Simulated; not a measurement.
# PdTi2, r2SCAN: a self-consistent calculation at fixed positions

Program: an electronic-structure code (development build), plane waves with its own PAW datasets. The cell is a slab in vacuum. It was generated, and needn't be a real material.

## Input

Lengths are in Å, energies in eV and positions fractional. Keys for the starting density, mixing and convergence are left out.

```yaml
crystal:
  lattice:
    - [5.539463, 0.0, 0.0]
    - [-0.887042, -2.9907, 0.0]
    - [0.0, 0.0, 10.628203]
  atoms:
    - { symbol: Pd, position: [0.852409, 0.934137, 0.230434] }
    - { symbol: Ti, position: [0.216426, 0.625095, 0.129886] }
    - { symbol: Ti, position: [0.638012, 0.32877, 0.033072] }
kpoints:
  mp_grid: { grid: [4, 6, 1], shift: [0.0, 0.0, 0.0] }
magnetization:
  spin_polarized: false
scf:
  occupations: { method: fermi_dirac }
  lower_state_search: "off"
hamiltonian:
  pseudopotentials: { kind: paw }
  xc: r2scan
basis:
  ecutwfc: 500
```

## Result

- Free energy: -11990.6890 eV per cell, -3996.8963 eV per atom (its zero depends on the PAW datasets)
- Energy extrapolated to zero smearing: -11990.5850 eV per cell
- Valence electrons: 42
- k-points at the start of the run: 14
- Spin: not polarised

Electrons near each atom are the smooth valence density's integral over a sphere (radii in Å: Pd 1.40, Ti 1.40). The spheres may overlap, only waves up to 11 Å⁻¹ are summed, and the values aren't ionic charges.

| Atom | Electrons |
|---|---|
| Pd 1 | 17.16 |
| Ti 2 | 10.53 |
| Ti 3 | 10.53 |

Long-wave Fourier components of the smooth valence density, as its integral over the cell times exp(-iG·r), in electrons:

| h k l | d, Å | Re | Im |
|---|---|---|---|
| 0 0 1 | 10.628 | 21.1 | -27.9 |
| 0 0 2 | 5.314 | -6.56 | -17.9 |
| 1 0 0 | 5.311 | 4.97 | 10.1 |
| 1 0 1 | 4.751 | 3.22 | -6.92 |
| 1 0 -1 | 4.751 | -10.3 | 11.1 |
| 1 0 2 | 3.756 | -15.8 | -5.63 |
| 1 0 -2 | 3.756 | -10.3 | -2.81 |
| 0 0 3 | 3.543 | -4.51 | 1.96 |
| 1 -1 0 | 2.995 | 1.69 | 2.93 |
| 0 1 0 | 2.991 | 2.35 | 3.41 |
| 1 0 3 | 2.947 | -17.4 | 14.8 |
| 1 0 -3 | 2.947 | 2.20 | -2.03 |
| 1 -1 1 | 2.883 | 1.62 | -7.99 |
| 1 -1 -1 | 2.883 | -11.9 | 2.07 |

This state isn't known to be the ground state.
